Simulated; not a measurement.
# BC2N, PBEsol: a self-consistent calculation at fixed positions

Program: an electronic-structure code (development build), plane waves with its own PAW datasets. The cell matches entry 1525964 of the Crystallography Open Database, at 1.012 times its volume per atom.

## Input

Lengths are in Å, energies in eV and positions fractional. Keys for the starting density, mixing and convergence are left out.

```yaml
crystal:
  lattice:
    - [2.53769024, 0.0, 0.0]
    - [0.0, 2.51199211, 0.0]
    - [0.0, 0.0, 3.60084994]
  atoms:
    - { symbol: B, position: [0.5, 0.0, 0.124] }
    - { symbol: C, position: [0.0, 0.0, 0.866] }
    - { symbol: C, position: [0.0, 0.5, 0.631] }
    - { symbol: "N", position: [0.5, 0.5, 0.38] }
kpoints:
  mp_grid: { grid: [7, 7, 5], shift: [0.0, 0.0, 0.5] }
magnetization:
  spin_polarized: false
scf:
  occupations: { method: gaussian, width: 0.0254 }
  lower_state_search: "off"
hamiltonian:
  pseudopotentials: { kind: paw }
  xc: pbesol
basis:
  ecutwfc: 420
```

## Result

- Free energy: -1025.4305 eV per cell, -256.3576 eV per atom (its zero depends on the PAW datasets)
- Energy extrapolated to zero smearing: -1025.4305 eV per cell
- Valence electrons: 16
- k-points at the start of the run: 48
- Spin: not polarised

Electrons near each atom are the smooth valence density's integral over a sphere (radii in Å: B 1.15, C 1.06, N 1.02). The spheres may overlap, only waves up to 11 Å⁻¹ are summed, and the values aren't ionic charges.

| Atom | Electrons |
|---|---|
| B 1 | 4.36 |
| C 2 | 4.77 |
| C 3 | 4.60 |
| N 4 | 5.43 |

Long-wave Fourier components of the smooth valence density, as the integral over the cell of the density times exp(-iG·r), in electrons:

| h k l | d, Å | Re | Im |
|---|---|---|---|
| 0 0 1 | 3.601 | -1.30 | 0.25 |
| 1 0 0 | 2.538 | -0.12 | 0.00 |
| 0 1 0 | 2.512 | -1.48 | 0.00 |
| 1 0 1 | 2.074 | 1.25 | 4.04 |
| 1 0 -1 | 2.074 | 1.25 | -4.04 |
| 0 1 1 | 2.060 | 3.92 | 1.19 |
| 0 1 -1 | 2.060 | 3.92 | -1.19 |
| 0 0 2 | 1.800 | -0.10 | 1.42 |
| 1 1 0 | 1.785 | 1.40 | 0.00 |
| 1 -1 0 | 1.785 | 1.40 | 0.00 |
| 1 1 1 | 1.599 | -0.21 | -0.79 |
| 1 1 -1 | 1.599 | -0.21 | 0.79 |
| 1 -1 1 | 1.599 | -0.21 | -0.79 |
| 1 -1 -1 | 1.599 | -0.21 | 0.79 |

This state isn't known to be the ground state.
